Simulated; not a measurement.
# Br8PtGa2, r2SCAN: a self-consistent calculation at fixed positions

Program: an electronic-structure code (development build), plane waves with its own PAW datasets. The cell is a known structure type with other elements put in, then strained and with its atoms displaced. It was generated, and needn't be a real material.

## Input

Lengths are in Å, energies in eV and positions fractional. Keys for the starting density, mixing and convergence are left out.

```yaml
crystal:
  lattice:
    - [6.420693, 4.033588, -0.051229]
    - [6.465781, -4.104325, -0.007397]
    - [0.605211, 0.035901, -7.180767]
  atoms:
    - { symbol: Br, position: [0.335192, 0.907336, 0.84541] }
    - { symbol: Br, position: [0.101753, 0.670334, 0.141916] }
    - { symbol: Br, position: [0.676604, 0.099666, 0.152948] }
    - { symbol: Br, position: [0.899442, 0.327675, 0.849196] }
    - { symbol: Br, position: [0.397875, 0.38236, 0.699998] }
    - { symbol: Br, position: [0.611061, 0.607812, 0.295211] }
    - { symbol: Pt, position: [0.007327, 0.994573, 0.997205] }
    - { symbol: Br, position: [0.168904, 0.168583, 0.360586] }
    - { symbol: Br, position: [0.836749, 0.826563, 0.630581] }
    - { symbol: Ga, position: [0.218378, 0.210058, 0.660867] }
    - { symbol: Ga, position: [0.78245, 0.790535, 0.333826] }
kpoints:
  mp_grid: { grid: [3, 3, 3], shift: [0.5, 0.0, 0.5] }
magnetization:
  spin_polarized: false
scf:
  occupations: { method: fermi_dirac }
  lower_state_search: "off"
hamiltonian:
  pseudopotentials: { kind: paw }
  xc: r2scan
basis:
  ecutwfc: 500
```

## Result

- Free energy: -42468.5630 eV per cell, -3860.7785 eV per atom (its zero depends on the PAW datasets)
- Energy extrapolated to zero smearing: -42468.5629 eV per cell
- Valence electrons: 100
- k-points at the start of the run: 14
- Spin: not polarised

Electrons near each atom are the smooth valence density's integral over a sphere (radii in Å: Br 1.40, Pt 1.40, Ga 1.40). The spheres may overlap, only waves up to 11 Å⁻¹ are summed, and the values aren't ionic charges.

| Atom | Electrons |
|---|---|
| Br 1 | 6.13 |
| Br 2 | 6.13 |
| Br 3 | 6.12 |
| Br 4 | 6.11 |
| Br 5 | 6.08 |
| Br 6 | 6.07 |
| Pt 7 | 16.95 |
| Br 8 | 6.10 |
| Br 9 | 6.11 |
| Ga 10 | 12.12 |
| Ga 11 | 12.11 |

Long-wave Fourier components of the smooth valence density, as its integral over the cell times exp(-iG·r), in electrons:

| h k l | d, Å | Re | Im |
|---|---|---|---|
| 0 0 1 | 7.178 | 6.43 | 0.04 |
| 0 1 0 | 6.910 | 22.8 | 0.10 |
| 1 0 0 | 6.836 | 21.3 | -0.44 |
| 1 1 0 | 6.418 | -5.90 | -0.15 |
| 1 0 1 | 5.096 | 34.2 | -0.56 |
| 0 1 1 | 5.076 | 33.1 | 1.10 |
| 1 1 1 | 5.010 | 37.2 | -0.16 |
| 0 1 -1 | 4.885 | -7.31 | 0.48 |
| 1 0 -1 | 4.816 | -6.70 | -0.40 |
| 1 1 -1 | 4.587 | 20.2 | -0.21 |
| 1 -1 0 | 4.069 | 35.8 | -1.69 |
| 1 2 0 | 3.806 | -6.21 | -0.05 |
| 2 1 0 | 3.768 | -5.12 | 0.09 |
| 0 0 2 | 3.589 | -8.25 | -0.23 |

This state isn't known to be the ground state.
